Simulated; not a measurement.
# K2TeBr6, r2SCAN: a self-consistent calculation at fixed positions

Program: an electronic-structure code (development build), plane waves with its own PAW datasets. The cell matches entry 2107058 of the Crystallography Open Database, at 0.990 times its volume per atom.

## Input

Lengths are in Å, energies in eV and positions fractional. Keys for the starting density, mixing and convergence are left out.

```yaml
crystal:
  lattice:
    - [0.0, 5.35459695, 5.35459695]
    - [5.35459695, 0.0, 5.35459695]
    - [5.35459695, 5.35459695, 0.0]
  atoms:
    - { symbol: K, position: [0.25, 0.25, 0.25] }
    - { symbol: K, position: [0.75, 0.75, 0.75] }
    - { symbol: Te, position: [0.0, 0.0, 0.0] }
    - { symbol: Br, position: [0.7532, 0.2468, 0.2468] }
    - { symbol: Br, position: [0.2468, 0.7532, 0.2468] }
    - { symbol: Br, position: [0.2468, 0.7532, 0.7532] }
    - { symbol: Br, position: [0.7532, 0.2468, 0.7532] }
    - { symbol: Br, position: [0.2468, 0.2468, 0.7532] }
    - { symbol: Br, position: [0.7532, 0.7532, 0.2468] }
kpoints:
  mp_grid: { grid: [3, 3, 3], shift: [0.0, 0.0, 0.0] }
magnetization:
  spin_polarized: false
scf:
  occupations: { method: fermi_dirac }
  lower_state_search: "off"
hamiltonian:
  pseudopotentials: { kind: paw }
  xc: r2scan
basis:
  ecutwfc: 500
```

## Result

- Free energy: -26847.0482 eV per cell, -2983.0054 eV per atom (its zero depends on the PAW datasets)
- Energy extrapolated to zero smearing: -26847.0482 eV per cell
- Valence electrons: 76
- k-points at the start of the run: 4
- Spin: not polarised

Electrons near each atom are the smooth valence density's integral over a sphere (radii in Å: K 1.40, Te 1.40, Br 1.40). The spheres may overlap, only waves up to 11 Å⁻¹ are summed, and the values aren't ionic charges.

| Atom | Electrons |
|---|---|
| K 1 | 7.77 |
| K 2 | 7.77 |
| Te 3 | 13.92 |
| Br 4 | 6.09 |
| Br 5 | 6.09 |
| Br 6 | 6.09 |
| Br 7 | 6.09 |
| Br 8 | 6.09 |
| Br 9 | 6.09 |

Long-wave Fourier components of the smooth valence density, as its integral over the cell times exp(-iG·r), in electrons:

| h k l | d, Å | Re | Im |
|---|---|---|---|
| 0 0 1 | 6.183 | 14.2 | 0.00 |
| 0 1 0 | 6.183 | 14.2 | 0.00 |
| 1 0 0 | 6.183 | 14.2 | 0.00 |
| 1 1 1 | 6.183 | 14.2 | 0.00 |
| 0 1 1 | 5.355 | 9.43 | 0.00 |
| 1 0 1 | 5.355 | 9.43 | 0.00 |
| 1 1 0 | 5.355 | 9.43 | 0.00 |
| 1 2 1 | 3.786 | 14.6 | 0.00 |
| 2 1 1 | 3.786 | 14.6 | 0.00 |
| 0 1 -1 | 3.786 | 14.6 | 0.00 |
| 1 0 -1 | 3.786 | 14.6 | 0.00 |
| 1 1 2 | 3.786 | 14.6 | 0.00 |
| 1 -1 0 | 3.786 | 14.6 | 0.00 |
| 0 1 2 | 3.229 | 9.64 | 0.00 |

This state isn't known to be the ground state.
